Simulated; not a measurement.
# ZnWO6Sr2, PBE +U: a self-consistent calculation at fixed positions

Program: an electronic-structure code (development build), plane waves with its own PAW datasets. The cell is strained, with displaced atoms. It was generated, and needn't be a real material.

## Input

Lengths are in Å, energies in eV and positions fractional. Keys for the starting density, mixing and convergence are left out.

```yaml
crystal:
  lattice:
    - [0.00027, 4.111107, 4.098976]
    - [4.104748, 0.011254, 4.087992]
    - [4.126186, 4.121562, -0.010184]
  atoms:
    - { symbol: Zn, position: [0.472961, 0.50294, 0.512504] }
    - { symbol: W, position: [0.024813, 0.963827, 0.994165] }
    - { symbol: O, position: [0.716351, 0.285835, 0.2846] }
    - { symbol: O, position: [0.270474, 0.739063, 0.262515] }
    - { symbol: O, position: [0.270214, 0.730757, 0.729919] }
    - { symbol: O, position: [0.742947, 0.264954, 0.717703] }
    - { symbol: O, position: [0.293875, 0.260786, 0.754767] }
    - { symbol: O, position: [0.732788, 0.706915, 0.275163] }
    - { symbol: Sr, position: [0.238761, 0.251986, 0.253109] }
    - { symbol: Sr, position: [0.769008, 0.734219, 0.77225] }
kpoints:
  mp_grid: { grid: [4, 4, 4], shift: [0.5, 0.5, 0.0] }
magnetization:
  spin_polarized: true
scf:
  occupations: { method: fermi_dirac }
hamiltonian:
  pseudopotentials: { kind: paw }
  xc: pbe
  hubbard:
    projectors: all-electron-ortho-atomic
    sites: [{ species: W, l: d, u_eff: 2.6 }]
    double_counting: amf
basis:
  ecutwfc: 420
```

## Result

- Free energy: -24198.2330 eV per cell, -2419.8233 eV per atom (its zero depends on the PAW datasets)
- Energy extrapolated to zero smearing: -24198.2151 eV per cell
- Valence electrons: 82
- k-points at the start of the run: 32
- Spin: collinear, with every site's spin moment under 0.01 μB

Electrons near each atom are the smooth valence density's integral over a sphere (radii in Å: Zn 1.40, W 1.40, O 0.95, Sr 1.40). The spheres may overlap, only waves up to 11 Å⁻¹ are summed, and the values aren't ionic charges.

| Atom | Electrons |
|---|---|
| Zn 1 | 13.49 |
| W 2 | 11.95 |
| O 3 | 5.58 |
| O 4 | 5.63 |
| O 5 | 5.66 |
| O 6 | 5.55 |
| O 7 | 5.65 |
| O 8 | 5.57 |
| Sr 9 | 7.96 |
| Sr 10 | 7.97 |

Eigenvalues of the Hubbard occupation matrices (spin up; spin down):

- W 2 5d: 0.37 0.40 0.41 0.41 0.42; 0.37 0.40 0.41 0.41 0.42

Long-wave Fourier components of the smooth valence density, as its integral over the cell times exp(-iG·r), in electrons:

| h k l | d, Å | Re | Im |
|---|---|---|---|
| 0 0 1 | 4.760 | -3.00 | 1.10 |
| 1 1 1 | 4.744 | -7.88 | 0.69 |
| 1 0 0 | 4.744 | -3.30 | -3.05 |
| 0 1 0 | 4.727 | -5.42 | 2.19 |
| 0 1 1 | 4.115 | 17.1 | 3.54 |
| 1 0 1 | 4.111 | 17.0 | -1.02 |
| 1 1 0 | 4.098 | 17.4 | 1.04 |
| 1 1 2 | 2.916 | 15.5 | -1.49 |
| 1 0 -1 | 2.912 | 15.5 | -0.54 |
| 2 1 1 | 2.903 | 16.0 | 2.38 |
| 0 1 -1 | 2.902 | 15.5 | 1.80 |
| 1 -1 0 | 2.901 | 14.9 | -3.76 |
| 1 2 1 | 2.897 | 16.1 | 3.22 |
| 0 1 2 | 2.487 | 0.12 | 2.35 |

This state isn't known to be the ground state.
